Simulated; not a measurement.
# P12Pt3, r2SCAN: a self-consistent calculation at fixed positions

Program: an electronic-structure code (development build), plane waves with its own PAW datasets. The cell is a known structure type with other elements put in, at an estimated volume. It was generated, and needn't be a real material.

## Input

Lengths are in Å, energies in eV and positions fractional. Keys for the starting density, mixing and convergence are left out.

```yaml
crystal:
  lattice:
    - [7.497514, 0.0, 0.0]
    - [-2.562506, 6.647799, 0.0]
    - [-0.028708, -0.927183, 4.607067]
  atoms:
    - { symbol: P, position: [0.1249, 0.2961, 0.7952] }
    - { symbol: P, position: [0.8751, 0.7039, 0.2048] }
    - { symbol: P, position: [0.7685, 0.8321, 0.6086] }
    - { symbol: P, position: [0.2315, 0.1679, 0.3914] }
    - { symbol: Pt, position: [0.3286, 0.62065, 0.05828] }
    - { symbol: Pt, position: [0.6714, 0.37935, 0.94172] }
    - { symbol: P, position: [0.5489, 0.5729, 0.7271] }
    - { symbol: P, position: [0.4511, 0.4271, 0.2729] }
    - { symbol: Pt, position: [0.0, 0.0, 0.0] }
    - { symbol: P, position: [0.563, 0.9144, 0.3405] }
    - { symbol: P, position: [0.437, 0.0856, 0.6595] }
    - { symbol: P, position: [0.099, 0.6317, 0.4021] }
    - { symbol: P, position: [0.901, 0.3683, 0.5979] }
    - { symbol: P, position: [0.2148, 0.8378, 0.822] }
    - { symbol: P, position: [0.7852, 0.1622, 0.178] }
kpoints:
  mp_grid: { grid: [3, 3, 4], shift: [0.0, 0.5, 0.0] }
magnetization:
  spin_polarized: false
scf:
  occupations: { method: fermi_dirac }
  lower_state_search: "off"
hamiltonian:
  pseudopotentials: { kind: paw }
  xc: r2scan
basis:
  ecutwfc: 500
```

## Result

- Free energy: -46722.4208 eV per cell, -3114.8281 eV per atom (its zero depends on the PAW datasets)
- Energy extrapolated to zero smearing: -46722.3096 eV per cell
- Valence electrons: 114
- k-points at the start of the run: 19
- Spin: not polarised

Electrons near each atom are the smooth valence density's integral over a sphere (radii in Å: P 1.39, Pt 1.40). The spheres may overlap, only waves up to 11 Å⁻¹ are summed, and the values aren't ionic charges.

| Atom | Electrons |
|---|---|
| P 1 | 5.09 |
| P 2 | 5.09 |
| P 3 | 5.09 |
| P 4 | 5.09 |
| Pt 5 | 17.59 |
| Pt 6 | 17.59 |
| P 7 | 5.28 |
| P 8 | 5.28 |
| Pt 9 | 17.58 |
| P 10 | 5.04 |
| P 11 | 5.04 |
| P 12 | 5.05 |
| P 13 | 5.05 |
| P 14 | 5.01 |
| P 15 | 5.01 |

Long-wave Fourier components of the smooth valence density, as its integral over the cell times exp(-iG·r), in electrons:

| h k l | d, Å | Re | Im |
|---|---|---|---|
| 1 0 0 | 6.974 | 0.68 | 0.00 |
| 0 1 0 | 6.517 | -7.14 | 0.00 |
| 1 -1 0 | 5.981 | 8.26 | 0.00 |
| 0 0 1 | 4.607 | 31.1 | 0.00 |
| 0 1 -1 | 4.170 | -11.7 | 0.00 |
| 1 1 0 | 4.074 | 32.9 | 0.00 |
| 1 0 -1 | 3.990 | 7.48 | 0.00 |
| 1 -1 1 | 3.870 | 15.9 | 0.00 |
| 1 0 1 | 3.713 | -2.64 | 0.00 |
| 2 -1 0 | 3.689 | 28.5 | 0.00 |
| 2 0 0 | 3.487 | -1.40 | 0.00 |
| 1 -2 0 | 3.483 | 26.0 | 0.00 |
| 1 -1 -1 | 3.463 | -1.66 | 0.00 |
| 0 1 1 | 3.454 | 1.69 | 0.00 |

This state isn't known to be the ground state.
